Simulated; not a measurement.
# N8Be8Ca4, PBEsol: a self-consistent calculation at fixed positions

Program: an electronic-structure code (development build), plane waves with its own PAW datasets. The cell is strained, with displaced atoms. It was generated, and needn't be a real material.

## Input

Lengths are in Å, energies in eV and positions fractional. Keys for the starting density, mixing and convergence are left out.

```yaml
crystal:
  lattice:
    - [-5.673316, 0.156348, 6.99496]
    - [2.832394, -2.659262, 3.430837]
    - [2.846481, 2.843785, 3.568616]
  atoms:
    - { symbol: "N", position: [0.084311, 0.569184, 0.263755] }
    - { symbol: "N", position: [0.578134, 0.083448, 0.752713] }
    - { symbol: "N", position: [0.166348, 0.982397, 0.689969] }
    - { symbol: "N", position: [0.66963, 0.489526, 0.176299] }
    - { symbol: "N", position: [0.40022, 0.943591, 0.259511] }
    - { symbol: "N", position: [0.921565, 0.400924, 0.750563] }
    - { symbol: "N", position: [0.318774, 0.470296, 0.861465] }
    - { symbol: "N", position: [0.837697, 0.983258, 0.341592] }
    - { symbol: Be, position: [0.313488, 0.789364, 0.573239] }
    - { symbol: Be, position: [0.81832, 0.311541, 0.087762] }
    - { symbol: Be, position: [0.45274, 0.192748, 0.904589] }
    - { symbol: Be, position: [0.941426, 0.668191, 0.438225] }
    - { symbol: Be, position: [0.207639, 0.700076, 0.920435] }
    - { symbol: Be, position: [0.678275, 0.185792, 0.428438] }
    - { symbol: Be, position: [0.0532, 0.295661, 0.567751] }
    - { symbol: Be, position: [0.549448, 0.799881, 0.07484] }
    - { symbol: Ca, position: [0.129193, 0.151181, 0.11162] }
    - { symbol: Ca, position: [0.607245, 0.62993, 0.626222] }
    - { symbol: Ca, position: [0.364417, 0.3947, 0.396519] }
    - { symbol: Ca, position: [0.868511, 0.89117, 0.858561] }
kpoints:
  mp_grid: { grid: [2, 4, 4], shift: [0.0, 0.0, 0.5] }
magnetization:
  spin_polarized: false
scf:
  occupations: { method: cold, width: 0.089 }
  lower_state_search: "off"
hamiltonian:
  pseudopotentials: { kind: paw }
  xc: pbesol
basis:
  ecutwfc: 420
```

## Result

- Free energy: -10945.5741 eV per cell, -547.2787 eV per atom (its zero depends on the PAW datasets)
- Energy extrapolated to zero smearing: -10945.5741 eV per cell
- Valence electrons: 96
- k-points at the start of the run: 16
- Spin: not polarised

Electrons near each atom are the smooth valence density's integral over a sphere (radii in Å: N 1.02, Be 1.31, Ca 1.40). The spheres may overlap, only waves up to 11 Å⁻¹ are summed, and the values aren't ionic charges.

| Atom | Electrons |
|---|---|
| N 1 | 4.99 |
| N 2 | 5.11 |
| N 3 | 5.07 |
| N 4 | 5.06 |
| N 5 | 4.95 |
| N 6 | 5.03 |
| N 7 | 5.09 |
| N 8 | 4.98 |
| Be 9 | 3.82 |
| Be 10 | 3.68 |
| Be 11 | 4.13 |
| Be 12 | 4.03 |
| Be 13 | 4.41 |
| Be 14 | 3.82 |
| Be 15 | 4.07 |
| Be 16 | 3.27 |
| Ca 17 | 8.57 |
| Ca 18 | 8.53 |
| Ca 19 | 8.56 |
| Ca 20 | 8.51 |

Long-wave Fourier components of the smooth valence density, as the integral over the cell of the density times exp(-iG·r), in electrons:

| h k l | d, Å | Re | Im |
|---|---|---|---|
| 1 0 0 | 8.810 | 0.00 | -2.13 |
| 0 0 1 | 4.740 | -0.80 | 1.78 |
| 0 1 0 | 4.593 | -0.64 | -2.09 |
| 1 0 1 | 4.429 | 0.84 | -0.96 |
| 0 1 1 | 4.408 | 0.91 | -0.23 |
| 2 0 0 | 4.405 | -0.97 | 0.38 |
| 1 1 1 | 4.312 | -1.88 | 0.15 |
| 1 1 0 | 4.221 | -0.72 | 0.65 |
| 1 0 -1 | 3.959 | 14.9 | -0.34 |
| 1 -1 0 | 3.939 | 15.1 | 3.12 |
| 1 -1 -1 | 3.653 | 0.96 | -1.33 |
| 2 1 1 | 3.495 | 12.9 | 0.81 |
| 2 0 1 | 3.467 | -1.83 | 0.51 |
| 2 1 0 | 3.322 | -0.71 | 1.95 |

This state isn't known to be the ground state.
